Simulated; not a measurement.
# Hg4Pd3Y4, PBEsol: a self-consistent calculation at fixed positions

Program: an electronic-structure code (development build), plane waves with its own PAW datasets. The cell is a crystal's, with a point defect. It was generated, and needn't be a real material.

## Input

Lengths are in Å, energies in eV and positions fractional. Keys for the starting density, mixing and convergence are left out.

```yaml
crystal:
  lattice:
    - [7.593999, -0.151615, 0.119308]
    - [-0.089396, 4.269674, 0.139903]
    - [0.13815, 0.274749, 8.216723]
  atoms:
    - { symbol: Hg, position: [0.155329, 0.218873, 0.053901] }
    - { symbol: Hg, position: [0.354991, 0.710213, 0.544207] }
    - { symbol: Hg, position: [0.63653, 0.275772, 0.425532] }
    - { symbol: Hg, position: [0.841498, 0.810591, 0.927408] }
    - { symbol: Pd, position: [0.240812, 0.259818, 0.368913] }
    - { symbol: Pd, position: [0.216843, 0.781868, 0.878651] }
    - { symbol: Pd, position: [0.752461, 0.298432, 0.119321] }
    - { symbol: "Y", position: [0.040161, 0.244481, 0.69928] }
    - { symbol: "Y", position: [0.448228, 0.669672, 0.16178] }
    - { symbol: "Y", position: [0.517541, 0.266478, 0.832672] }
    - { symbol: "Y", position: [0.969493, 0.769999, 0.351359] }
kpoints:
  mp_grid: { grid: [3, 4, 3], shift: [0.5, 0.5, 0.5] }
magnetization:
  spin_polarized: false
scf:
  occupations: { method: fermi_dirac }
  lower_state_search: "off"
hamiltonian:
  pseudopotentials: { kind: paw }
  xc: pbesol
basis:
  ecutwfc: 420
```

## Result

- Free energy: -90577.6747 eV per cell, -8234.3341 eV per atom (its zero depends on the PAW datasets)
- Energy extrapolated to zero smearing: -90577.5455 eV per cell
- Valence electrons: 178
- k-points at the start of the run: 18
- Spin: not polarised

Electrons near each atom are the smooth valence density's integral over a sphere (radii in Å: Hg 1.40, Pd 1.40, Y 1.40). The spheres may overlap, only waves up to 11 Å⁻¹ are summed, and the values aren't ionic charges.

| Atom | Electrons |
|---|---|
| Hg 1 | 18.82 |
| Hg 2 | 18.67 |
| Hg 3 | 18.62 |
| Hg 4 | 18.70 |
| Pd 5 | 17.40 |
| Pd 6 | 17.45 |
| Pd 7 | 17.33 |
| Y 8 | 8.84 |
| Y 9 | 8.88 |
| Y 10 | 8.75 |
| Y 11 | 8.74 |

Long-wave Fourier components of the smooth valence density, as its integral over the cell times exp(-iG·r), in electrons:

| h k l | d, Å | Re | Im |
|---|---|---|---|
| 0 0 1 | 8.200 | 14.0 | -12.0 |
| 1 0 0 | 7.586 | 1.74 | -19.3 |
| 1 0 1 | 5.667 | 32.4 | 16.1 |
| 1 0 -1 | 5.475 | 15.2 | 5.60 |
| 0 1 0 | 4.260 | -2.99 | -16.0 |
| 0 0 2 | 4.100 | 29.7 | 23.2 |
| 0 1 1 | 3.888 | -17.3 | 14.0 |
| 2 0 0 | 3.793 | -33.5 | -5.49 |
| 1 -1 0 | 3.784 | 2.55 | -4.39 |
| 0 1 -1 | 3.680 | 37.3 | -3.22 |
| 1 0 2 | 3.660 | 0.46 | 1.71 |
| 1 1 0 | 3.648 | 23.9 | 1.24 |
| 1 0 -2 | 3.556 | -6.23 | -5.98 |
| 1 -1 -1 | 3.492 | 15.7 | 2.38 |

This state isn't known to be the ground state.
